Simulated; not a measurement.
# Ho2Ag2Ti2, PBEsol: a self-consistent calculation at fixed positions

Program: an electronic-structure code (development build), plane waves with its own PAW datasets. The cell is a known structure type with other elements put in, at an estimated volume. It was generated, and needn't be a real material.

## Input

Lengths are in Å, energies in eV and positions fractional. Keys for the starting density, mixing and convergence are left out.

```yaml
crystal:
  lattice:
    - [2.18090669, 3.77744059, 0.0]
    - [-2.18090669, 3.77744059, 0.0]
    - [0.0, 0.0, 6.83120524]
  atoms:
    - { symbol: Ho, position: [0.0, 0.0, 0.0], spin: 4, spin_axis: [0.5, 0.86603, 0.0] }
    - { symbol: Ho, position: [0.0, 0.0, 0.5], spin: 4, spin_axis: [0.5, 0.86603, 0.0] }
    - { symbol: Ag, position: [0.3333, 0.3334, 0.6907] }
    - { symbol: Ag, position: [0.6666, 0.6667, 0.1907] }
    - { symbol: Ti, position: [0.3333, 0.3334, 0.2802], spin: 1, spin_axis: [0.5, 0.86603, 0.0] }
    - { symbol: Ti, position: [0.6666, 0.6667, 0.7802], spin: 1, spin_axis: [0.5, 0.86603, 0.0] }
kpoints:
  mp_grid: { grid: [5, 5, 3], shift: [0.0, 0.0, 0.5] }
magnetization:
  noncollinear: true
  spin_orbit: false
scf:
  occupations: { method: fermi_dirac, width: 0.0152 }
hamiltonian:
  pseudopotentials: { kind: paw }
  xc: pbesol
basis:
  ecutwfc: 420
```

## Result

- Free energy: -42405.9305 eV per cell, -7067.6551 eV per atom (its zero depends on the PAW datasets)
- Energy extrapolated to zero smearing: -42405.9278 eV per cell
- Valence electrons: 104
- k-points at the start of the run: 75 (the crystal's symmetry wasn't imposed)
- Spin: spinor wavefunctions
- Total spin moment of the cell: about (3.8, 6.7, 0.0) μB

Electrons near each atom are the smooth valence density's integral over a sphere (radii in Å: Ho 1.40, Ag 1.40, Ti 1.40). The spheres may overlap, only waves up to 11 Å⁻¹ are summed, and the values aren't ionic charges. The spin moments are the program's own, under a smooth weight round each atom that overlaps its neighbours', so an atom can show some of a neighbour's spin and they needn't add up to the total.

| Atom | Electrons | Spin moment (x, y, z), μB |
|---|---|---|
| Ho 1 | 19.10 | 1.80, 3.11, 0.00 |
| Ho 2 | 19.11 | 1.78, 3.09, 0.00 |
| Ag 3 | 18.48 | 0.01, 0.02, 0.00 |
| Ag 4 | 18.48 | 0.01, 0.02, 0.00 |
| Ti 5 | 11.02 | 0.03, 0.05, 0.00 |
| Ti 6 | 11.02 | 0.01, 0.02, 0.00 |

Long-wave Fourier components of the smooth valence density, as its integral over the cell times exp(-iG·r), in electrons:

| h k l | d, Å | Re | Im |
|---|---|---|---|
| 0 1 0 | 3.777 | 7.98 | 0.01 |
| 1 0 0 | 3.777 | 7.98 | -0.01 |
| 1 1 0 | 3.777 | 7.99 | 0.00 |
| 0 0 2 | 3.416 | -5.77 | -12.7 |
| 0 1 1 | 3.306 | 8.39 | 11.0 |
| 0 1 -1 | 3.306 | -8.41 | 11.0 |
| 1 0 1 | 3.306 | 8.38 | 11.0 |
| 1 0 -1 | 3.306 | -8.42 | 11.0 |
| 1 1 1 | 3.306 | -8.40 | -11.0 |
| 1 1 -1 | 3.306 | 8.39 | -11.0 |
| 0 1 2 | 2.534 | 37.4 | 5.04 |
| 0 1 -2 | 2.534 | 37.4 | -5.05 |
| 1 0 2 | 2.534 | 37.4 | 5.05 |
| 1 0 -2 | 2.534 | 37.4 | -5.04 |

This state isn't known to be the ground state. An open f shell has many self-consistent states, and a run often ends in a higher one.
